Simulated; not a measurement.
# Pd2Co2O4, BLYP: a self-consistent calculation at fixed positions

Program: an electronic-structure code (development build), plane waves with its own PAW datasets. The cell is strained, with displaced atoms. It was generated, and needn't be a real material.

## Input

Lengths are in Å, energies in eV and positions fractional. Keys for the starting density, mixing and convergence are left out.

```yaml
crystal:
  lattice:
    - [4.471072, 2.460392, 0.030713]
    - [-1.462362, 2.411902, -0.059953]
    - [1.585326, 0.729934, 5.972796]
  atoms:
    - { symbol: Pd, position: [0.003412, 0.991819, 0.006345] }
    - { symbol: Pd, position: [0.497668, 0.490889, 0.005706] }
    - { symbol: Co, position: [0.985762, 0.489066, 0.501632] }
    - { symbol: Co, position: [0.499769, 0.001253, 0.495249] }
    - { symbol: O, position: [0.396169, 0.494121, 0.343203] }
    - { symbol: O, position: [0.887378, 0.010373, 0.335854] }
    - { symbol: O, position: [0.099132, 0.97903, 0.672086] }
    - { symbol: O, position: [0.616632, 0.471005, 0.667423] }
kpoints:
  mp_grid: { grid: [4, 6, 3], shift: [0.0, 0.0, 0.5] }
magnetization:
  spin_polarized: false
scf:
  occupations: { method: methfessel_paxton, width: 0.0485 }
  lower_state_search: "off"
hamiltonian:
  pseudopotentials: { kind: paw }
  xc: blyp
basis:
  ecutwfc: 420
```

## Result

- Free energy: -26518.2722 eV per cell, -3314.7840 eV per atom (its zero depends on the PAW datasets)
- Energy extrapolated to zero smearing: -26518.2721 eV per cell
- Valence electrons: 94
- k-points at the start of the run: 38
- Spin: not polarised

Electrons near each atom are the smooth valence density's integral over a sphere (radii in Å: Pd 1.40, Co 1.39, O 0.95). The spheres may overlap, only waves up to 11 Å⁻¹ are summed, and the values aren't ionic charges.

| Atom | Electrons |
|---|---|
| Pd 1 | 17.43 |
| Pd 2 | 17.35 |
| Co 3 | 17.82 |
| Co 4 | 17.82 |
| O 5 | 5.74 |
| O 6 | 5.77 |
| O 7 | 5.70 |
| O 8 | 5.74 |

Long-wave Fourier components of the smooth valence density, as its integral over the cell times exp(-iG·r), in electrons:

| h k l | d, Å | Re | Im |
|---|---|---|---|
| 0 0 1 | 5.958 | -10.4 | -1.16 |
| 1 0 0 | 4.889 | 0.12 | 1.44 |
| 1 0 1 | 4.450 | 0.12 | -1.13 |
| 1 0 -1 | 3.343 | 0.30 | -2.74 |
| 0 0 2 | 2.979 | 39.6 | -0.80 |
| 1 0 2 | 2.942 | -0.25 | -1.22 |
| 0 1 0 | 2.816 | 0.05 | -1.64 |
| 0 1 -1 | 2.588 | 0.39 | 1.66 |
| 2 0 1 | 2.528 | 8.52 | -3.49 |
| 0 1 1 | 2.506 | 0.05 | 0.62 |
| 1 -1 0 | 2.471 | 7.75 | -2.21 |
| 2 0 0 | 2.445 | 44.3 | 1.92 |
| 1 -1 1 | 2.444 | 44.6 | -1.59 |
| 1 1 0 | 2.411 | 9.10 | 0.19 |

This state isn't known to be the ground state.
